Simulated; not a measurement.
# K2Yb4F14Te, a composed functional: a self-consistent calculation at fixed positions

Program: an electronic-structure code (development build), plane waves with its own PAW datasets. The cell is a crystal's, with a point defect. It was generated, and needn't be a real material. It carries a charge of -1 e.

## Input

Lengths are in Å, energies in eV and positions fractional. Keys for the starting density, mixing and convergence are left out.

```yaml
crystal:
  lattice:
    - [6.737091, 4.359344, 0.064355]
    - [-6.648787, 4.222648, 0.130096]
    - [-2.915119, 0.103944, 6.051143]
  atoms:
    - { symbol: K, position: [0.509044, 0.01432, 0.995173] }
    - { symbol: K, position: [0.99794, 0.495138, 0.995917] }
    - { symbol: Yb, position: [0.595451, 0.408732, 0.305948] }
    - { symbol: Yb, position: [0.098924, 0.916092, 0.299473] }
    - { symbol: Yb, position: [0.888873, 0.091614, 0.686561] }
    - { symbol: Yb, position: [0.416015, 0.609097, 0.675591] }
    - { symbol: F, position: [0.759682, 0.231342, 0.330702] }
    - { symbol: F, position: [0.258816, 0.729812, 0.334579] }
    - { symbol: F, position: [0.735785, 0.288586, 0.675071] }
    - { symbol: F, position: [0.239786, 0.772939, 0.685078] }
    - { symbol: F, position: [0.591363, 0.427284, 0.929948] }
    - { symbol: F, position: [0.096015, 0.928831, 0.953227] }
    - { symbol: F, position: [0.919772, 0.073315, 0.051076] }
    - { symbol: F, position: [0.417374, 0.585971, 0.056275] }
    - { symbol: F, position: [0.341516, 0.125715, 0.304142] }
    - { symbol: F, position: [0.842627, 0.645962, 0.286627] }
    - { symbol: F, position: [0.145287, 0.356494, 0.713939] }
    - { symbol: F, position: [0.641786, 0.84907, 0.722246] }
    - { symbol: F, position: [0.456268, 0.467928, 0.502154] }
    - { symbol: F, position: [0.953152, 0.951666, 0.484123] }
    - { symbol: Te, position: [0.697269, 0.762048, 0.01511] }
kpoints:
  mp_grid: { grid: [3, 3, 3], shift: [0.0, 0.5, 0.0] }
magnetization:
  spin_polarized: false
scf:
  occupations: { method: fermi_dirac, width: 0.1015 }
  lower_state_search: "off"
hamiltonian:
  pseudopotentials: { kind: paw }
  xc: { exchange: rpw86, correlation: none }
total_charge: -1
basis:
  ecutwfc: 420
```

## Result

- Free energy: -76335.1334 eV per cell, -3635.0064 eV per atom (its zero depends on the PAW datasets)
- Energy extrapolated to zero smearing: -76334.8182 eV per cell
- Valence electrons: 229
- k-points at the start of the run: 14
- Spin: not polarised

Electrons near each atom are the smooth valence density's integral over a sphere (radii in Å: K 1.40, Yb 1.40, F 0.96, Te 1.40). The spheres may overlap, only waves up to 11 Å⁻¹ are summed, and the values aren't ionic charges.

| Atom | Electrons |
|---|---|
| K 1 | 7.86 |
| K 2 | 7.78 |
| Yb 3 | 22.31 |
| Yb 4 | 22.44 |
| Yb 5 | 22.19 |
| Yb 6 | 22.39 |
| F 7 | 6.73 |
| F 8 | 6.73 |
| F 9 | 6.71 |
| F 10 | 6.70 |
| F 11 | 6.72 |
| F 12 | 6.72 |
| F 13 | 6.77 |
| F 14 | 6.76 |
| F 15 | 6.78 |
| F 16 | 6.89 |
| F 17 | 6.71 |
| F 18 | 7.01 |
| F 19 | 6.75 |
| F 20 | 6.73 |
| Te 21 | 15.19 |

Long-wave Fourier components of the smooth valence density, as the integral over the cell of the density times exp(-iG·r), in electrons:

| h k l | d, Å | Re | Im |
|---|---|---|---|
| 1 0 0 | 7.110 | -7.22 | 16.1 |
| 0 1 0 | 6.859 | 2.75 | 16.0 |
| 0 0 1 | 6.032 | -10.1 | -1.85 |
| 1 -1 0 | 6.012 | 36.2 | 5.45 |
| 1 -1 -1 | 5.686 | 79.6 | 7.82 |
| 0 1 1 | 5.353 | 3.22 | 10.1 |
| 1 0 -1 | 5.206 | 1.12 | 14.7 |
| 1 1 0 | 4.287 | 88.9 | -3.08 |
| 1 0 1 | 4.165 | -2.73 | 8.67 |
| 0 1 -1 | 3.997 | 2.32 | 12.3 |
| 2 -1 -1 | 3.877 | -6.54 | 12.3 |
| 1 -2 -1 | 3.849 | 9.14 | -8.47 |
| 2 -1 0 | 3.685 | -9.77 | 7.55 |
| 1 -2 0 | 3.579 | 8.55 | -12.6 |

This state isn't known to be the ground state.
